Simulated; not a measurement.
# Sr2Tl2Co, a composed functional: a self-consistent calculation at fixed positions

Program: an electronic-structure code (development build), plane waves with its own PAW datasets. The cell is a crystal's, with a point defect. It was generated, and needn't be a real material.

## Input

Lengths are in Å, energies in eV and positions fractional. Keys for the starting density, mixing and convergence are left out.

```yaml
crystal:
  lattice:
    - [4.090828, 0.012896, -4.080892]
    - [0.009237, 4.088205, -0.003659]
    - [4.095083, 0.005578, 4.085147]
  atoms:
    - { symbol: Sr, position: [0.987169, 0.023071, 0.010492] }
    - { symbol: Sr, position: [0.477265, 0.006989, 0.482443] }
    - { symbol: Tl, position: [0.00993, 0.481383, 0.520338] }
    - { symbol: Tl, position: [0.500427, 0.489516, 0.990696] }
    - { symbol: Co, position: [0.734308, 0.647353, 0.243916] }
kpoints:
  mp_grid: { grid: [3, 5, 3], shift: [0.0, 0.5, 0.0] }
magnetization:
  spin_polarized: false
scf:
  occupations: { method: fermi_dirac }
  lower_state_search: "off"
hamiltonian:
  pseudopotentials: { kind: paw }
  xc: { exchange: { rpw86: 0.46, rpbe: 0.54 }, correlation: lda }
basis:
  ecutwfc: 420
```

## Result

- Free energy: -35556.1266 eV per cell, -7111.2253 eV per atom (its zero depends on the PAW datasets)
- Energy extrapolated to zero smearing: -35556.0601 eV per cell
- Valence electrons: 63
- k-points at the start of the run: 23
- Spin: not polarised

Electrons near each atom are the smooth valence density's integral over a sphere (radii in Å: Sr 1.40, Tl 1.40, Co 1.39). The spheres may overlap, only waves up to 11 Å⁻¹ are summed, and the values aren't ionic charges.

| Atom | Electrons |
|---|---|
| Sr 1 | 8.18 |
| Sr 2 | 8.18 |
| Tl 3 | 11.48 |
| Tl 4 | 11.68 |
| Co 5 | 17.39 |

Long-wave Fourier components of the smooth valence density, as its integral over the cell times exp(-iG·r), in electrons:

| h k l | d, Å | Re | Im |
|---|---|---|---|
| 0 0 1 | 5.784 | 0.69 | -15.0 |
| 1 0 0 | 5.778 | -1.51 | 14.5 |
| 1 0 1 | 4.093 | 8.81 | 4.88 |
| 0 1 0 | 4.088 | -14.4 | 8.68 |
| 1 0 -1 | 4.083 | -20.2 | 0.21 |
| 1 1 0 | 3.344 | -9.93 | -9.79 |
| 0 1 1 | 3.341 | 10.4 | 5.93 |
| 0 1 -1 | 3.336 | -11.3 | -5.36 |
| 1 -1 0 | 3.330 | 11.6 | -5.82 |
| 1 1 1 | 2.899 | 13.2 | 9.52 |
| 0 0 2 | 2.892 | 9.29 | -1.49 |
| 1 1 -1 | 2.892 | 30.0 | -8.28 |
| 2 0 0 | 2.889 | 9.60 | -1.36 |
| 1 -1 -1 | 2.886 | 28.6 | 10.8 |

This state isn't known to be the ground state.
